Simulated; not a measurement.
# Li4Fe2P2O8, a composed functional: a self-consistent calculation at fixed positions

Program: an electronic-structure code (development build), plane waves with its own PAW datasets. The cell is a known structure type with other elements put in, at an estimated volume. It was generated, and needn't be a real material.

## Input

Lengths are in Å, energies in eV and positions fractional. Keys for the starting density, mixing and convergence are left out.

```yaml
crystal:
  lattice:
    - [6.289683, 0.0, 0.0]
    - [0.0, 5.361678, 0.0]
    - [0.0, 0.0, 4.981666]
  atoms:
    - { symbol: Li, position: [0.24615, 0.33081, 0.00692] }
    - { symbol: Li, position: [0.25385, 0.66919, 0.50692] }
    - { symbol: Li, position: [0.75385, 0.33081, 0.00692] }
    - { symbol: Li, position: [0.74615, 0.66919, 0.50692] }
    - { symbol: Fe, position: [0.5, 0.82806, 0.99801] }
    - { symbol: Fe, position: [0.0, 0.17194, 0.49801] }
    - { symbol: P, position: [0.0, 0.83175, 0.00943] }
    - { symbol: P, position: [0.5, 0.16825, 0.50943] }
    - { symbol: O, position: [0.21837, 0.68523, 0.89528] }
    - { symbol: O, position: [0.28163, 0.31477, 0.39528] }
    - { symbol: O, position: [0.78163, 0.68523, 0.89528] }
    - { symbol: O, position: [0.71837, 0.31477, 0.39528] }
    - { symbol: O, position: [0.0, 0.12537, 0.92156] }
    - { symbol: O, position: [0.5, 0.87463, 0.42156] }
    - { symbol: O, position: [0.5, 0.17326, 0.84733] }
    - { symbol: O, position: [0.0, 0.82674, 0.34733] }
kpoints:
  mp_grid: { grid: [3, 4, 4], shift: [0.0, 0.5, 0.5] }
magnetization:
  spin_polarized: false
scf:
  occupations: { method: fermi_dirac }
  lower_state_search: "off"
hamiltonian:
  pseudopotentials: { kind: paw }
  xc:
    exchange: { pbe: { weight: 1.0, kappa: 0.574, mu: 0.1286 } }
    correlation: { pbe: { weight: 1.0, beta: 0.0861 } }
basis:
  ecutwfc: 420
```

## Result

- Free energy: -15636.1580 eV per cell, -977.2599 eV per atom (its zero depends on the PAW datasets)
- Energy extrapolated to zero smearing: -15635.8375 eV per cell
- Valence electrons: 102
- k-points at the start of the run: 8
- Spin: not polarised

Electrons near each atom are the smooth valence density's integral over a sphere (radii in Å: Li 1.40, Fe 1.40, P 1.39, O 0.95). The spheres may overlap, only waves up to 11 Å⁻¹ are summed, and the values aren't ionic charges.

| Atom | Electrons |
|---|---|
| Li 1 | 3.64 |
| Li 2 | 3.64 |
| Li 3 | 3.64 |
| Li 4 | 3.64 |
| Fe 5 | 15.83 |
| Fe 6 | 15.83 |
| P 7 | 7.46 |
| P 8 | 7.46 |
| O 9 | 5.75 |
| O 10 | 5.75 |
| O 11 | 5.75 |
| O 12 | 5.75 |
| O 13 | 5.77 |
| O 14 | 5.77 |
| O 15 | 5.75 |
| O 16 | 5.75 |

Long-wave Fourier components of the smooth valence density, as its integral over the cell times exp(-iG·r), in electrons:

| h k l | d, Å | Re | Im |
|---|---|---|---|
| 0 1 0 | 5.362 | 16.1 | 0.00 |
| 1 1 0 | 4.080 | 0.00 | -13.3 |
| 1 -1 0 | 4.080 | 0.00 | 13.3 |
| 1 0 1 | 3.905 | -14.6 | -1.69 |
| 1 0 -1 | 3.905 | -14.6 | 1.69 |
| 0 1 1 | 3.650 | -0.99 | 21.8 |
| 0 1 -1 | 3.650 | 0.99 | 21.8 |
| 1 1 1 | 3.157 | -7.39 | -1.53 |
| 1 1 -1 | 3.157 | -7.39 | 1.53 |
| 1 -1 1 | 3.157 | -7.39 | -1.53 |
| 1 -1 -1 | 3.157 | -7.39 | 1.53 |
| 2 0 0 | 3.145 | 20.5 | 0.00 |
| 2 1 0 | 2.713 | 30.5 | 0.00 |
| 2 -1 0 | 2.713 | 30.5 | 0.00 |

This state isn't known to be the ground state.
